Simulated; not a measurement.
# Cs4S4Mn2, PBEsol: a self-consistent calculation at fixed positions

Program: an electronic-structure code (development build), plane waves with its own PAW datasets. The cell is a known structure type with other elements put in, then strained and with its atoms displaced. It was generated, and needn't be a real material.

## Input

Lengths are in Å, energies in eV and positions fractional. Keys for the starting density, mixing and convergence are left out.

```yaml
crystal:
  lattice:
    - [0.085871, -0.159891, 6.555076]
    - [7.597398, -0.056749, 0.095552]
    - [3.703524, 7.072495, -3.393539]
  atoms:
    - { symbol: Cs, position: [0.146831, 0.1968, 0.315262] }
    - { symbol: Cs, position: [0.842166, 0.807222, 0.714332] }
    - { symbol: Cs, position: [0.34946, 0.482566, 0.711548] }
    - { symbol: Cs, position: [0.667091, 0.48992, 0.306477] }
    - { symbol: S, position: [0.872488, 0.340821, 0.777112] }
    - { symbol: S, position: [0.106061, 0.693881, 0.236096] }
    - { symbol: S, position: [0.616936, 0.099219, 0.211667] }
    - { symbol: S, position: [0.406985, 0.913292, 0.802277] }
    - { symbol: Mn, position: [0.273325, 0.998747, 0.015097] }
    - { symbol: Mn, position: [0.74477, 0.031284, 0.978823] }
kpoints:
  mp_grid: { grid: [3, 3, 3], shift: [0.0, 0.5, 0.5] }
magnetization:
  spin_polarized: false
scf:
  occupations: { method: fermi_dirac, width: 0.0386 }
  lower_state_search: "off"
hamiltonian:
  pseudopotentials: { kind: paw }
  xc: pbesol
basis:
  ecutwfc: 420
```

## Result

- Free energy: -33621.8921 eV per cell, -3362.1892 eV per atom (its zero depends on the PAW datasets)
- Energy extrapolated to zero smearing: -33621.8411 eV per cell
- Valence electrons: 90
- k-points at the start of the run: 14
- Spin: not polarised

Electrons near each atom are the smooth valence density's integral over a sphere (radii in Å: Cs 1.40, S 1.32, Mn 1.40). The spheres may overlap, only waves up to 11 Å⁻¹ are summed, and the values aren't ionic charges.

| Atom | Electrons |
|---|---|
| Cs 1 | 6.69 |
| Cs 2 | 6.69 |
| Cs 3 | 6.70 |
| Cs 4 | 6.69 |
| S 5 | 5.13 |
| S 6 | 5.10 |
| S 7 | 5.15 |
| S 8 | 5.16 |
| Mn 9 | 13.85 |
| Mn 10 | 13.90 |

Long-wave Fourier components of the smooth valence density, as its integral over the cell times exp(-iG·r), in electrons:

| h k l | d, Å | Re | Im |
|---|---|---|---|
| 0 0 1 | 7.014 | 23.3 | 0.97 |
| 0 1 0 | 6.718 | 22.1 | -3.65 |
| 0 1 1 | 6.640 | 23.6 | -1.55 |
| 1 0 -1 | 6.044 | -0.54 | 2.01 |
| 1 0 0 | 5.829 | -2.37 | 1.86 |
| 1 1 0 | 5.022 | -0.72 | 0.29 |
| 1 -1 -1 | 4.899 | -2.13 | -1.07 |
| 1 1 -1 | 4.175 | 3.20 | 1.73 |
| 1 -1 -2 | 4.067 | 0.17 | 1.17 |
| 0 1 -1 | 4.007 | 31.4 | -1.19 |
| 1 1 1 | 3.998 | -3.10 | -0.72 |
| 1 -1 0 | 3.967 | -5.22 | -1.47 |
| 0 1 2 | 3.957 | 30.8 | -1.98 |
| 1 0 -2 | 3.894 | 1.60 | -2.28 |

This state isn't known to be the ground state.
